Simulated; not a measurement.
# LiBa2OsO6, a composed functional: a self-consistent calculation at fixed positions

Program: an electronic-structure code (development build), plane waves with its own PAW datasets. The cell matches entry 1535156 of the Crystallography Open Database, at 1.045 times its volume per atom.

## Input

Lengths are in Å, energies in eV and positions fractional. Keys for the starting density, mixing and convergence are left out.

```yaml
crystal:
  lattice:
    - [0.0, 4.111696, 4.111696]
    - [4.111696, 0.0, 4.111696]
    - [4.111696, 4.111696, 0.0]
  atoms:
    - { symbol: Li, position: [0.5, 0.5, 0.5] }
    - { symbol: Ba, position: [0.25, 0.25, 0.25] }
    - { symbol: Ba, position: [0.75, 0.75, 0.75] }
    - { symbol: Os, position: [0.0, 0.0, 0.0] }
    - { symbol: O, position: [0.767, 0.233, 0.233] }
    - { symbol: O, position: [0.233, 0.767, 0.233] }
    - { symbol: O, position: [0.233, 0.767, 0.767] }
    - { symbol: O, position: [0.767, 0.233, 0.767] }
    - { symbol: O, position: [0.233, 0.233, 0.767] }
    - { symbol: O, position: [0.767, 0.767, 0.233] }
kpoints:
  mp_grid: { grid: [4, 4, 4], shift: [0.0, 0.0, 0.0] }
magnetization:
  spin_polarized: false
scf:
  occupations: { method: fermi_dirac, width: 0.0119 }
  lower_state_search: "off"
hamiltonian:
  pseudopotentials: { kind: paw }
  xc:
    exchange: { pbe: { weight: 1.0, kappa: 1.211, mu: 0.2727 } }
    correlation: lyp
basis:
  ecutwfc: 420
```

## Result

- Free energy: -27128.8577 eV per cell, -2712.8858 eV per atom (its zero depends on the PAW datasets)
- Energy extrapolated to zero smearing: -27128.8569 eV per cell
- Valence electrons: 75
- k-points at the start of the run: 8
- Spin: not polarised

Electrons near each atom are the smooth valence density's integral over a sphere (radii in Å: Li 1.40, Ba 1.40, Os 1.40, O 0.95). The spheres may overlap, only waves up to 11 Å⁻¹ are summed, and the values aren't ionic charges.

| Atom | Electrons |
|---|---|
| Li 1 | 2.93 |
| Ba 2 | 7.37 |
| Ba 3 | 7.37 |
| Os 4 | 15.81 |
| O 5 | 5.70 |
| O 6 | 5.70 |
| O 7 | 5.70 |
| O 8 | 5.70 |
| O 9 | 5.70 |
| O 10 | 5.70 |

Long-wave Fourier components of the smooth valence density, as its integral over the cell times exp(-iG·r), in electrons:

| h k l | d, Å | Re | Im |
|---|---|---|---|
| 0 0 1 | 4.748 | 13.3 | 0.00 |
| 0 1 0 | 4.748 | 13.3 | 0.00 |
| 1 0 0 | 4.748 | 13.3 | 0.00 |
| 1 1 1 | 4.748 | 13.3 | 0.00 |
| 0 1 1 | 4.112 | 13.3 | 0.00 |
| 1 0 1 | 4.112 | 13.3 | 0.00 |
| 1 1 0 | 4.112 | 13.3 | 0.00 |
| 0 1 -1 | 2.907 | 8.33 | 0.00 |
| 1 0 -1 | 2.907 | 8.33 | 0.00 |
| 1 1 2 | 2.907 | 8.33 | 0.00 |
| 1 2 1 | 2.907 | 8.33 | 0.00 |
| 1 -1 0 | 2.907 | 8.33 | 0.00 |
| 2 1 1 | 2.907 | 8.33 | 0.00 |
| 1 1 -1 | 2.479 | 4.60 | 0.00 |

This state isn't known to be the ground state.
